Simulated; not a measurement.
# Al2Th, r2SCAN: a self-consistent calculation at fixed positions

Program: an electronic-structure code (development build), plane waves with its own PAW datasets. The cell matches entry 2310353 of the Crystallography Open Database, at 1.008 times its volume per atom.

## Input

Lengths are in Å, energies in eV and positions fractional. Keys for the starting density, mixing and convergence are left out.

```yaml
crystal:
  lattice:
    - [4.400281, 0.0, 0.0]
    - [-2.200141, 3.810756, 0.0]
    - [0.0, 0.0, 4.173649]
  atoms:
    - { symbol: Al, position: [0.3333, 0.6667, 0.5] }
    - { symbol: Al, position: [0.6666, 0.3333, 0.5] }
    - { symbol: Th, position: [0.0, 0.0, 0.0] }
kpoints:
  mp_grid: { grid: [5, 5, 4], shift: [0.0, 0.0, 0.0] }
magnetization:
  spin_polarized: false
scf:
  occupations: { method: fermi_dirac }
  lower_state_search: "off"
hamiltonian:
  pseudopotentials: { kind: paw }
  xc: r2scan
basis:
  ecutwfc: 500
```

## Result

- Free energy: -14326.8709 eV per cell, -4775.6236 eV per atom (its zero depends on the PAW datasets)
- Energy extrapolated to zero smearing: -14326.8576 eV per cell
- Valence electrons: 18
- k-points at the start of the run: 27
- Spin: not polarised

Electrons near each atom are the smooth valence density's integral over a sphere (radii in Å: Al 1.40, Th 1.40). The spheres may overlap, only waves up to 11 Å⁻¹ are summed, and the values aren't ionic charges.

| Atom | Electrons |
|---|---|
| Al 1 | 2.26 |
| Al 2 | 2.26 |
| Th 3 | 8.45 |

Long-wave Fourier components of the smooth valence density, as its integral over the cell times exp(-iG·r), in electrons:

| h k l | d, Å | Re | Im |
|---|---|---|---|
| 0 0 1 | 4.174 | 3.73 | 0.00 |
| 0 1 0 | 3.811 | 4.49 | 0.00 |
| 1 0 0 | 3.811 | 4.49 | 0.00 |
| 1 -1 0 | 3.811 | 4.49 | 0.00 |
| 0 1 1 | 2.814 | 3.53 | 0.00 |
| 0 1 -1 | 2.814 | 3.53 | 0.00 |
| 1 0 1 | 2.814 | 3.53 | 0.00 |
| 1 0 -1 | 2.814 | 3.53 | 0.00 |
| 1 -1 1 | 2.814 | 3.53 | 0.00 |
| 1 -1 -1 | 2.814 | 3.53 | 0.00 |
| 1 -2 0 | 2.200 | 1.43 | 0.00 |
| 1 1 0 | 2.200 | 1.43 | 0.00 |
| 2 -1 0 | 2.200 | 1.43 | 0.00 |
| 0 0 2 | 2.087 | 1.08 | 0.00 |

This state isn't known to be the ground state.
